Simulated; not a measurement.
# Nb3CsO10Sr2, r2SCAN: a self-consistent calculation at fixed positions

Program: an electronic-structure code (development build), plane waves with its own PAW datasets. The cell is strained, with displaced atoms. It was generated, and needn't be a real material.

## Input

Lengths are in Å, energies in eV and positions fractional. Keys for the starting density, mixing and convergence are left out.

```yaml
crystal:
  lattice:
    - [3.98376324, 0.01190165, 0.01312359]
    - [0.01190165, 3.96279373, -0.03558085]
    - [0.05176624, -0.14034936, 15.54651519]
  atoms:
    - { symbol: Nb, position: [0.01726101, 0.97853095, 0.28301072] }
    - { symbol: Nb, position: [0.01280168, 0.97240526, 0.71869981] }
    - { symbol: Cs, position: [0.48851287, 0.48350572, 0.50088919] }
    - { symbol: Nb, position: [0.01714013, 0.00430024, 0.00190134] }
    - { symbol: O, position: [0.99837839, 0.99486473, 0.12080565] }
    - { symbol: O, position: [0.01437624, 0.01859478, 0.87451925] }
    - { symbol: O, position: [0.96735052, 0.51746916, 0.98400389] }
    - { symbol: O, position: [0.49142448, 0.95429005, 0.0015782] }
    - { symbol: Sr, position: [0.50091848, 0.49902426, 0.14821446] }
    - { symbol: Sr, position: [0.50768871, 0.45505171, 0.86182764] }
    - { symbol: O, position: [0.99655731, 0.97130678, 0.39094021] }
    - { symbol: O, position: [0.03967121, 0.99762871, 0.61553178] }
    - { symbol: O, position: [0.02022198, 0.47654632, 0.25091396] }
    - { symbol: O, position: [0.52047773, 0.95866204, 0.24639159] }
    - { symbol: O, position: [0.99963101, 0.49305704, 0.73523877] }
    - { symbol: O, position: [0.52679582, 0.98563165, 0.73988177] }
kpoints:
  mp_grid: { grid: [5, 5, 2], shift: [0.0, 0.5, 0.5] }
magnetization:
  spin_polarized: false
scf:
  occupations: { method: gaussian, width: 0.0143 }
  lower_state_search: "off"
hamiltonian:
  pseudopotentials: { kind: paw }
  xc: r2scan
basis:
  ecutwfc: 500
```

## Result

- Free energy: -32194.0350 eV per cell, -2012.1272 eV per atom (its zero depends on the PAW datasets)
- Energy extrapolated to zero smearing: -32194.0350 eV per cell
- Valence electrons: 128
- k-points at the start of the run: 25
- Spin: not polarised

Electrons near each atom are the smooth valence density's integral over a sphere (radii in Å: Nb 1.40, Cs 1.40, O 0.95, Sr 1.40). The spheres may overlap, only waves up to 11 Å⁻¹ are summed, and the values aren't ionic charges.

| Atom | Electrons |
|---|---|
| Nb 1 | 12.21 |
| Nb 2 | 12.78 |
| Cs 3 | 6.68 |
| Nb 4 | 12.25 |
| O 5 | 5.80 |
| O 6 | 5.74 |
| O 7 | 5.80 |
| O 8 | 5.81 |
| Sr 9 | 8.08 |
| Sr 10 | 8.02 |
| O 11 | 5.84 |
| O 12 | 5.98 |
| O 13 | 5.78 |
| O 14 | 5.77 |
| O 15 | 5.80 |
| O 16 | 5.79 |

Long-wave Fourier components of the smooth valence density, as the integral over the cell of the density times exp(-iG·r), in electrons:

| h k l | d, Å | Re | Im |
|---|---|---|---|
| 0 0 1 | 15.544 | 21.5 | 0.49 |
| 0 0 2 | 7.772 | -15.7 | -0.98 |
| 0 0 3 | 5.181 | 13.4 | 1.87 |
| 1 0 0 | 3.984 | 29.1 | -2.42 |
| 0 1 0 | 3.962 | 29.0 | 3.59 |
| 0 0 4 | 3.886 | 23.4 | 6.24 |
| 1 0 1 | 3.865 | 1.08 | 2.24 |
| 0 1 -1 | 3.856 | -0.40 | -0.54 |
| 1 0 -1 | 3.853 | 1.31 | 0.26 |
| 0 1 1 | 3.823 | 4.15 | -0.24 |
| 0 1 -2 | 3.556 | -7.47 | 0.04 |
| 1 0 2 | 3.555 | -7.34 | 0.85 |
| 1 0 -2 | 3.535 | -5.19 | -1.08 |
| 0 1 2 | 3.505 | -4.32 | -2.36 |

This state isn't known to be the ground state.
